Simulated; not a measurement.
# Si2N6Li3H, PBE: a self-consistent calculation at fixed positions

Program: an electronic-structure code (development build), plane waves with its own PAW datasets. The cell is a crystal's, with a point defect. It was generated, and needn't be a real material.

## Input

Lengths are in Å, energies in eV and positions fractional. Keys for the starting density, mixing and convergence are left out.

```yaml
crystal:
  lattice:
    - [-0.005034, 5.295737, -0.057845]
    - [4.9146, -2.652293, 0.054981]
    - [-0.026199, 0.051112, -4.760173]
  atoms:
    - { symbol: Si, position: [0.194384, 0.00693, 0.50164] }
    - { symbol: Si, position: [0.86031, 0.01389, 0.995034] }
    - { symbol: "N", position: [0.144994, 0.000859, 0.098118] }
    - { symbol: "N", position: [0.867331, 0.008305, 0.624437] }
    - { symbol: Li, position: [0.538694, 0.401943, 0.988201] }
    - { symbol: Li, position: [0.485055, 0.685542, 0.473715] }
    - { symbol: Li, position: [0.182779, 0.663677, 0.965605] }
    - { symbol: H, position: [0.83191, 0.346755, 0.496761] }
    - { symbol: "N", position: [0.460238, 0.306546, 0.606109] }
    - { symbol: "N", position: [0.548907, 0.691805, 0.091695] }
    - { symbol: "N", position: [0.162349, 0.693629, 0.586448] }
    - { symbol: "N", position: [0.814148, 0.300129, 0.047992] }
kpoints:
  mp_grid: { grid: [4, 4, 4], shift: [0.0, 0.0, 0.5] }
magnetization:
  spin_polarized: false
scf:
  occupations: { method: fermi_dirac }
  lower_state_search: "off"
hamiltonian:
  pseudopotentials: { kind: paw }
  xc: pbe
basis:
  ecutwfc: 420
```

## Result

- Free energy: -4199.3892 eV per cell, -349.9491 eV per atom (its zero depends on the PAW datasets)
- Energy extrapolated to zero smearing: -4199.2341 eV per cell
- Valence electrons: 48
- k-points at the start of the run: 32
- Spin: not polarised

Electrons near each atom are the smooth valence density's integral over a sphere (radii in Å: Si 1.40, N 1.02, Li 1.40, H 0.66). The spheres may overlap, only waves up to 11 Å⁻¹ are summed, and the values aren't ionic charges.

| Atom | Electrons |
|---|---|
| Si 1 | 5.25 |
| Si 2 | 5.73 |
| N 3 | 4.95 |
| N 4 | 4.86 |
| Li 5 | 4.56 |
| Li 6 | 3.92 |
| Li 7 | 3.72 |
| H 8 | 0.37 |
| N 9 | 4.72 |
| N 10 | 4.75 |
| N 11 | 4.76 |
| N 12 | 4.65 |

Long-wave Fourier components of the smooth valence density, as its integral over the cell times exp(-iG·r), in electrons:

| h k l | d, Å | Re | Im |
|---|---|---|---|
| 0 1 0 | 4.912 | 2.84 | 1.68 |
| 0 0 1 | 4.759 | 2.76 | 2.20 |
| 1 -1 0 | 4.664 | 3.32 | -0.27 |
| 1 0 0 | 4.658 | 0.04 | -1.22 |
| 0 1 -1 | 3.437 | -2.57 | -1.39 |
| 0 1 1 | 3.400 | 0.15 | -1.58 |
| 1 -1 1 | 3.372 | 0.30 | -0.42 |
| 1 0 1 | 3.352 | 1.09 | 4.98 |
| 1 0 -1 | 3.306 | 0.07 | 2.67 |
| 1 -1 -1 | 3.292 | -0.88 | 1.16 |
| 1 -2 0 | 2.787 | 11.9 | 1.72 |
| 1 1 0 | 2.783 | 13.7 | 0.09 |
| 2 -1 0 | 2.647 | -12.0 | 1.27 |
| 0 2 0 | 2.456 | -3.29 | -1.48 |

This state isn't known to be the ground state.
